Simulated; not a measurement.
# Co2Ge2Dy, a composed functional: a self-consistent calculation at fixed positions

Program: an electronic-structure code (development build), plane waves with its own PAW datasets. The cell is a known structure type with other elements put in, at an estimated volume. It was generated, and needn't be a real material.

## Input

Lengths are in Å, energies in eV and positions fractional. Keys for the starting density, mixing and convergence are left out.

```yaml
crystal:
  lattice:
    - [0.0, 3.922141, 0.0]
    - [3.922141, 0.0, 0.0]
    - [1.961071, 1.961071, -5.195441]
  atoms:
    - { symbol: Co, position: [0.75, 0.25, 0.5] }
    - { symbol: Co, position: [0.25, 0.75, 0.5] }
    - { symbol: Ge, position: [0.375, 0.375, 0.25] }
    - { symbol: Ge, position: [0.625, 0.625, 0.75] }
    - { symbol: Dy, position: [0.0, 0.0, 0.0] }
kpoints:
  mp_grid: { grid: [5, 5, 4], shift: [0.5, 0.5, 0.0] }
magnetization:
  spin_polarized: false
scf:
  occupations: { method: fermi_dirac }
  lower_state_search: "off"
hamiltonian:
  pseudopotentials: { kind: paw }
  xc: { exchange: { pbe: 0.17, rpw86: 0.83 }, correlation: pbesol }
basis:
  ecutwfc: 420
```

## Result

- Free energy: -29630.9608 eV per cell, -5926.1922 eV per atom (its zero depends on the PAW datasets)
- Energy extrapolated to zero smearing: -29630.5709 eV per cell
- Valence electrons: 82
- k-points at the start of the run: 33
- Spin: not polarised

Electrons near each atom are the smooth valence density's integral over a sphere (radii in Å: Co 1.39, Ge 1.40, Dy 1.40). The spheres may overlap, only waves up to 11 Å⁻¹ are summed, and the values aren't ionic charges.

| Atom | Electrons |
|---|---|
| Co 1 | 16.90 |
| Co 2 | 16.90 |
| Ge 3 | 13.43 |
| Ge 4 | 13.43 |
| Dy 5 | 17.93 |

Long-wave Fourier components of the smooth valence density, as its integral over the cell times exp(-iG·r), in electrons:

| h k l | d, Å | Re | Im |
|---|---|---|---|
| 0 0 1 | 5.195 | -13.9 | 0.00 |
| 0 1 0 | 3.669 | -0.82 | 0.00 |
| 0 1 1 | 3.669 | -0.82 | 0.00 |
| 1 0 0 | 3.669 | -0.82 | 0.00 |
| 1 0 1 | 3.669 | -0.82 | 0.00 |
| 1 1 1 | 2.773 | 6.21 | 0.00 |
| 1 -1 0 | 2.773 | 6.21 | 0.00 |
| 0 0 2 | 2.598 | 16.6 | 0.00 |
| 0 1 2 | 2.596 | 23.9 | 0.00 |
| 0 1 -1 | 2.596 | 23.9 | 0.00 |
| 1 0 2 | 2.596 | 23.9 | 0.00 |
| 1 0 -1 | 2.596 | 23.9 | 0.00 |
| 1 1 0 | 2.447 | 33.1 | 0.00 |
| 1 1 2 | 2.447 | 33.1 | 0.00 |

This state isn't known to be the ground state.
